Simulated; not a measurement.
# Hg2Cd2Cs2Se6, PBEsol: a self-consistent calculation at fixed positions

Program: an electronic-structure code (development build), plane waves with its own PAW datasets. The cell is a known structure type with other elements put in, at an estimated volume. It was generated, and needn't be a real material.

## Input

Lengths are in Å, energies in eV and positions fractional. Keys for the starting density, mixing and convergence are left out.

```yaml
crystal:
  lattice:
    - [4.284916, 0.0, 0.0]
    - [2.142458, -7.772817, 0.0]
    - [0.0, 0.0, -11.104969]
  atoms:
    - { symbol: Hg, position: [0.45597, 0.08806, 0.75] }
    - { symbol: Hg, position: [0.54403, 0.91194, 0.25] }
    - { symbol: Cd, position: [0.0, 0.0, 0.0] }
    - { symbol: Cd, position: [0.0, 0.0, 0.5] }
    - { symbol: Cs, position: [0.74318, 0.51364, 0.75] }
    - { symbol: Cs, position: [0.25682, 0.48636, 0.25] }
    - { symbol: Se, position: [0.37525, 0.2495, 0.95087] }
    - { symbol: Se, position: [0.62475, 0.7505, 0.45087] }
    - { symbol: Se, position: [0.62475, 0.7505, 0.04913] }
    - { symbol: Se, position: [0.37525, 0.2495, 0.54913] }
    - { symbol: Se, position: [0.0619, 0.8762, 0.75] }
    - { symbol: Se, position: [0.9381, 0.1238, 0.25] }
kpoints:
  mp_grid: { grid: [4, 3, 2], shift: [0.0, 0.5, 0.0] }
magnetization:
  spin_polarized: false
scf:
  occupations: { method: fermi_dirac }
  lower_state_search: "off"
hamiltonian:
  pseudopotentials: { kind: paw }
  xc: pbesol
basis:
  ecutwfc: 420
```

## Result

- Free energy: -87426.2329 eV per cell, -7285.5194 eV per atom (its zero depends on the PAW datasets)
- Energy extrapolated to zero smearing: -87426.0465 eV per cell
- Valence electrons: 194
- k-points at the start of the run: 14
- Spin: not polarised

Electrons near each atom are the smooth valence density's integral over a sphere (radii in Å: Hg 1.40, Cd 1.40, Cs 1.40, Se 1.40). The spheres may overlap, only waves up to 11 Å⁻¹ are summed, and the values aren't ionic charges.

| Atom | Electrons |
|---|---|
| Hg 1 | 18.69 |
| Hg 2 | 18.69 |
| Cd 3 | 18.51 |
| Cd 4 | 18.51 |
| Cs 5 | 6.70 |
| Cs 6 | 6.70 |
| Se 7 | 14.88 |
| Se 8 | 14.88 |
| Se 9 | 14.88 |
| Se 10 | 14.88 |
| Se 11 | 14.93 |
| Se 12 | 14.93 |

Long-wave Fourier components of the smooth valence density, as its integral over the cell times exp(-iG·r), in electrons:

| h k l | d, Å | Re | Im |
|---|---|---|---|
| 0 1 0 | 7.773 | 75.4 | 0.00 |
| 0 1 1 | 6.368 | 14.8 | 0.00 |
| 0 1 -1 | 6.368 | -14.8 | 0.00 |
| 0 0 2 | 5.553 | 6.09 | 0.00 |
| 0 1 2 | 4.518 | -2.58 | 0.00 |
| 0 1 -2 | 4.518 | -2.58 | 0.00 |
| 1 0 0 | 4.131 | -10.8 | 0.00 |
| 1 1 0 | 4.131 | -10.8 | 0.00 |
| 0 2 0 | 3.886 | 3.25 | 0.00 |
| 1 0 1 | 3.872 | 19.4 | 0.00 |
| 1 0 -1 | 3.872 | -19.4 | 0.00 |
| 1 1 1 | 3.872 | -19.4 | 0.00 |
| 1 1 -1 | 3.872 | 19.4 | 0.00 |
| 0 2 1 | 3.668 | 2.78 | 0.00 |

This state isn't known to be the ground state.
